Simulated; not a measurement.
# Ca2Sb2, a composed functional: a self-consistent calculation at fixed positions

Program: an electronic-structure code (development build), plane waves with its own PAW datasets. The cell is disordered. It was generated, and needn't be a real material.

## Input

Lengths are in Å, energies in eV and positions fractional. Keys for the starting density, mixing and convergence are left out.

```yaml
crystal:
  lattice:
    - [4.426781, 0.679531, -0.408598]
    - [-0.708591, 4.968689, 0.816201]
    - [-0.103717, 0.389465, 5.476167]
  atoms:
    - { symbol: Ca, position: [0.06943, 0.023811, 0.298647] }
    - { symbol: Ca, position: [0.594905, 0.089162, 0.766015] }
    - { symbol: Sb, position: [0.568103, 0.588891, 0.300568] }
    - { symbol: Sb, position: [0.055695, 0.599981, 0.928536] }
kpoints:
  mp_grid: { grid: [4, 4, 4], shift: [0.5, 0.5, 0.5] }
magnetization:
  spin_polarized: false
scf:
  occupations: { method: fermi_dirac }
  lower_state_search: "off"
hamiltonian:
  pseudopotentials: { kind: paw }
  xc: { exchange: b88, correlation: lda }
basis:
  ecutwfc: 420
```

## Result

- Free energy: -16814.2033 eV per cell, -4203.5508 eV per atom (its zero depends on the PAW datasets)
- Energy extrapolated to zero smearing: -16814.1620 eV per cell
- Valence electrons: 50
- k-points at the start of the run: 32
- Spin: not polarised

Electrons near each atom are the smooth valence density's integral over a sphere (radii in Å: Ca 1.40, Sb 1.40). The spheres may overlap, only waves up to 11 Å⁻¹ are summed, and the values aren't ionic charges.

| Atom | Electrons |
|---|---|
| Ca 1 | 8.50 |
| Ca 2 | 8.45 |
| Sb 3 | 13.20 |
| Sb 4 | 13.20 |

Long-wave Fourier components of the smooth valence density, as its integral over the cell times exp(-iG·r), in electrons:

| h k l | d, Å | Re | Im |
|---|---|---|---|
| 0 0 1 | 5.314 | 5.68 | -6.07 |
| 0 1 0 | 4.945 | -6.04 | 8.39 |
| 1 0 0 | 4.474 | 0.95 | 1.85 |
| 0 1 1 | 4.131 | -1.15 | 8.27 |
| 1 0 -1 | 3.606 | 10.0 | -5.54 |
| 1 1 0 | 3.350 | 2.58 | 2.17 |
| 1 -1 0 | 3.286 | 0.06 | -2.84 |
| 1 0 1 | 3.265 | 8.27 | -0.96 |
| 0 1 -1 | 3.261 | -10.2 | -0.27 |
| 1 -1 -1 | 3.133 | -13.6 | 21.5 |
| 1 1 1 | 2.946 | -25.7 | -3.06 |
| 1 1 -1 | 2.734 | 9.80 | 22.0 |
| 0 0 2 | 2.657 | -10.6 | 14.9 |
| 0 1 2 | 2.607 | -11.9 | -2.53 |

This state isn't known to be the ground state.
